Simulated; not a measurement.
# F6AgSn, r2SCAN: a self-consistent calculation at fixed positions

Program: an electronic-structure code (development build), plane waves with its own PAW datasets. The cell is strained, with displaced atoms. It was generated, and needn't be a real material.

## Input

Lengths are in Å, energies in eV and positions fractional. Keys for the starting density, mixing and convergence are left out.

```yaml
crystal:
  lattice:
    - [5.239808, -0.083513, 0.030397]
    - [-2.620338, 4.814435, -0.001938]
    - [0.142067, -2.834369, 5.095828]
  atoms:
    - { symbol: F, position: [0.246712, 0.857246, 0.72256] }
    - { symbol: F, position: [0.74598, 0.133094, 0.246992] }
    - { symbol: F, position: [0.600298, 0.455971, 0.733394] }
    - { symbol: F, position: [0.426244, 0.563183, 0.275446] }
    - { symbol: F, position: [0.851497, 0.112009, 0.747139] }
    - { symbol: F, position: [0.148319, 0.870339, 0.256815] }
    - { symbol: Ag, position: [0.99154, 0.985451, 0.992702] }
    - { symbol: Sn, position: [0.520126, 0.986787, 0.490759] }
kpoints:
  mp_grid: { grid: [4, 4, 4], shift: [0.0, 0.0, 0.0] }
magnetization:
  spin_polarized: false
scf:
  occupations: { method: tetrahedron }
  lower_state_search: "off"
hamiltonian:
  pseudopotentials: { kind: paw }
  xc: r2scan
basis:
  ecutwfc: 500
```

## Result

- Free energy: -18500.2859 eV per cell, -2312.5357 eV per atom (its zero depends on the PAW datasets)
- Valence electrons: 75
- k-points at the start of the run: 36
- Spin: not polarised

Electrons near each atom are the smooth valence density's integral over a sphere (radii in Å: F 0.96, Ag 1.40, Sn 1.40). The spheres may overlap, only waves up to 11 Å⁻¹ are summed, and the values aren't ionic charges.

| Atom | Electrons |
|---|---|
| F 1 | 6.72 |
| F 2 | 6.73 |
| F 3 | 6.69 |
| F 4 | 6.76 |
| F 5 | 6.75 |
| F 6 | 6.70 |
| Ag 7 | 17.81 |
| Sn 8 | 12.66 |

Long-wave Fourier components of the smooth valence density, as its integral over the cell times exp(-iG·r), in electrons:

| h k l | d, Å | Re | Im |
|---|---|---|---|
| 0 0 1 | 5.103 | 2.08 | 0.09 |
| 0 1 -1 | 4.456 | 2.49 | -0.66 |
| 1 0 0 | 4.442 | 1.83 | 2.96 |
| 1 -1 0 | 4.433 | 2.24 | 1.42 |
| 0 1 0 | 4.178 | 29.8 | 3.65 |
| 1 -1 1 | 3.950 | 28.8 | -0.16 |
| 1 0 -1 | 3.809 | 28.6 | -1.00 |
| 1 0 1 | 3.026 | 17.9 | 2.58 |
| 1 -1 -1 | 2.955 | 15.1 | -2.97 |
| 0 1 -2 | 2.884 | 15.3 | 0.42 |
| 1 -2 1 | 2.736 | 2.44 | -2.07 |
| 1 1 -1 | 2.692 | 9.60 | 1.20 |
| 0 1 1 | 2.663 | 7.40 | -0.62 |
| 2 -1 0 | 2.619 | 1.47 | -1.69 |

This state isn't known to be the ground state.
